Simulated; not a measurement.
# Tm3SiMn3Ga2, PBE: a self-consistent calculation at fixed positions

Program: an electronic-structure code (development build), plane waves with its own PAW datasets. The cell is a slab in vacuum. It was generated, and needn't be a real material.

## Input

Lengths are in Å, energies in eV and positions fractional. Keys for the starting density, mixing and convergence are left out.

```yaml
crystal:
  lattice:
    - [6.705853, 0.0, 0.0]
    - [3.377896, -5.792665, 0.0]
    - [0.0, 0.0, 16.114949]
  atoms:
    - { symbol: Tm, position: [0.426061, 0.583411, 0.193586] }
    - { symbol: Tm, position: [0.042894, 0.415704, 0.202016] }
    - { symbol: Tm, position: [0.551429, 0.993111, 0.188192] }
    - { symbol: Si, position: [0.989227, 0.953908, 0.18789] }
    - { symbol: Mn, position: [0.762183, 0.267091, 0.063327] }
    - { symbol: Mn, position: [0.973845, 0.757873, 0.040251] }
    - { symbol: Mn, position: [0.238026, 0.994332, 0.078137] }
    - { symbol: Ga, position: [0.387481, 0.322679, 0.061876] }
    - { symbol: Ga, position: [0.672324, 0.656328, 0.0873] }
kpoints:
  mp_grid: { grid: [3, 3, 1], shift: [0.5, 0.5, 0.0] }
magnetization:
  spin_polarized: false
scf:
  occupations: { method: gaussian, width: 0.218 }
  lower_state_search: "off"
hamiltonian:
  pseudopotentials: { kind: paw }
  xc: pbe
basis:
  ecutwfc: 420
```

## Result

- Free energy: -58623.1685 eV per cell, -6513.6854 eV per atom (its zero depends on the PAW datasets)
- Energy extrapolated to zero smearing: -58622.5712 eV per cell
- Valence electrons: 144
- k-points at the start of the run: 5
- Spin: not polarised

Electrons near each atom are the smooth valence density's integral over a sphere (radii in Å: Tm 1.40, Si 1.40, Mn 1.40, Ga 1.40). The spheres may overlap, only waves up to 11 Å⁻¹ are summed, and the values aren't ionic charges.

| Atom | Electrons |
|---|---|
| Tm 1 | 21.06 |
| Tm 2 | 20.90 |
| Tm 3 | 21.09 |
| Si 4 | 3.18 |
| Mn 5 | 14.31 |
| Mn 6 | 14.01 |
| Mn 7 | 14.25 |
| Ga 8 | 12.06 |
| Ga 9 | 12.39 |

Long-wave Fourier components of the smooth valence density, as its integral over the cell times exp(-iG·r), in electrons:

| h k l | d, Å | Re | Im |
|---|---|---|---|
| 0 0 1 | 16.115 | 88.4 | -95.1 |
| 0 0 2 | 8.057 | -7.26 | -92.1 |
| 1 1 0 | 5.815 | -11.2 | -1.24 |
| 1 0 0 | 5.793 | -14.0 | -2.91 |
| 0 1 0 | 5.793 | -10.8 | 1.39 |
| 1 1 1 | 5.469 | -5.42 | 14.5 |
| 1 1 -1 | 5.469 | 4.27 | -12.6 |
| 1 0 1 | 5.451 | -10.5 | 17.4 |
| 1 0 -1 | 5.451 | 0.56 | -13.1 |
| 0 1 1 | 5.451 | -0.87 | 11.7 |
| 0 1 -1 | 5.451 | -2.58 | -10.2 |
| 0 0 3 | 5.372 | -35.2 | -25.8 |
| 1 1 2 | 4.715 | 9.63 | 12.7 |
| 1 1 -2 | 4.715 | 22.6 | -0.56 |

This state isn't known to be the ground state.
